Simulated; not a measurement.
# Sn2S2Ni3, PBE with spin-orbit coupling: a self-consistent calculation at fixed positions

Program: an electronic-structure code (development build), plane waves with its own PAW datasets. The cell matches entry 1524229 of the Crystallography Open Database, at 0.994 times its volume per atom.

## Input

Lengths are in Å, energies in eV and positions fractional. Keys for the starting density, mixing and convergence are left out.

```yaml
crystal:
  lattice:
    - [5.39359, 0.0, 0.0]
    - [2.641172, 4.702663, 0.0]
    - [2.641172, 1.545846, 4.441328]
  atoms:
    - { symbol: Sn, position: [0.5, 0.5, 0.5] }
    - { symbol: S, position: [0.215, 0.215, 0.215] }
    - { symbol: S, position: [0.785, 0.785, 0.785] }
    - { symbol: Sn, position: [0.0, 0.0, 0.0] }
    - { symbol: Ni, position: [0.0, 0.5, 0.5] }
    - { symbol: Ni, position: [0.5, 0.0, 0.5] }
    - { symbol: Ni, position: [0.5, 0.5, 0.0] }
kpoints:
  mp_grid: { grid: [4, 4, 4], shift: [0.5, 0.5, 0.5] }
magnetization:
  noncollinear: true
  spin_orbit: true
scf:
  occupations: { method: fermi_dirac, width: 0.1119 }
hamiltonian:
  pseudopotentials: { kind: paw_fr }
  xc: pbe
basis:
  ecutwfc: 420
```

## Result

- Free energy: -31379.5816 eV per cell, -4482.7974 eV per atom (its zero depends on the PAW datasets)
- Energy extrapolated to zero smearing: -31379.5065 eV per cell
- Valence electrons: 94
- k-points at the start of the run: 10
- Spin: spinor wavefunctions, with every site's spin moment under 0.01 μB

Electrons near each atom are the smooth valence density's integral over a sphere (radii in Å: Sn 1.40, S 1.32, Ni 1.38). The spheres may overlap, only waves up to 11 Å⁻¹ are summed, and the values aren't ionic charges.

| Atom | Electrons |
|---|---|
| Sn 1 | 12.27 |
| S 2 | 5.51 |
| S 3 | 5.51 |
| Sn 4 | 12.26 |
| Ni 5 | 18.02 |
| Ni 6 | 18.02 |
| Ni 7 | 18.02 |

Long-wave Fourier components of the smooth valence density, as its integral over the cell times exp(-iG·r), in electrons:

| h k l | d, Å | Re | Im |
|---|---|---|---|
| 0 0 1 | 4.441 | -13.9 | 0.00 |
| 0 1 0 | 4.441 | -13.9 | 0.00 |
| 1 0 0 | 4.441 | -13.9 | 0.00 |
| 1 1 1 | 4.381 | 41.9 | 0.00 |
| 1 1 0 | 3.833 | -2.10 | 0.00 |
| 0 1 1 | 3.833 | -2.10 | 0.00 |
| 1 0 1 | 3.833 | -2.10 | 0.00 |
| 1 0 -1 | 2.724 | 6.16 | 0.00 |
| 1 -1 0 | 2.724 | 6.16 | 0.00 |
| 0 1 -1 | 2.724 | 6.16 | 0.00 |
| 1 1 2 | 2.696 | 4.50 | 0.00 |
| 1 2 1 | 2.696 | 4.50 | 0.00 |
| 2 1 1 | 2.696 | 4.50 | 0.00 |
| 1 1 -1 | 2.322 | 35.7 | 0.00 |

This state isn't known to be the ground state.
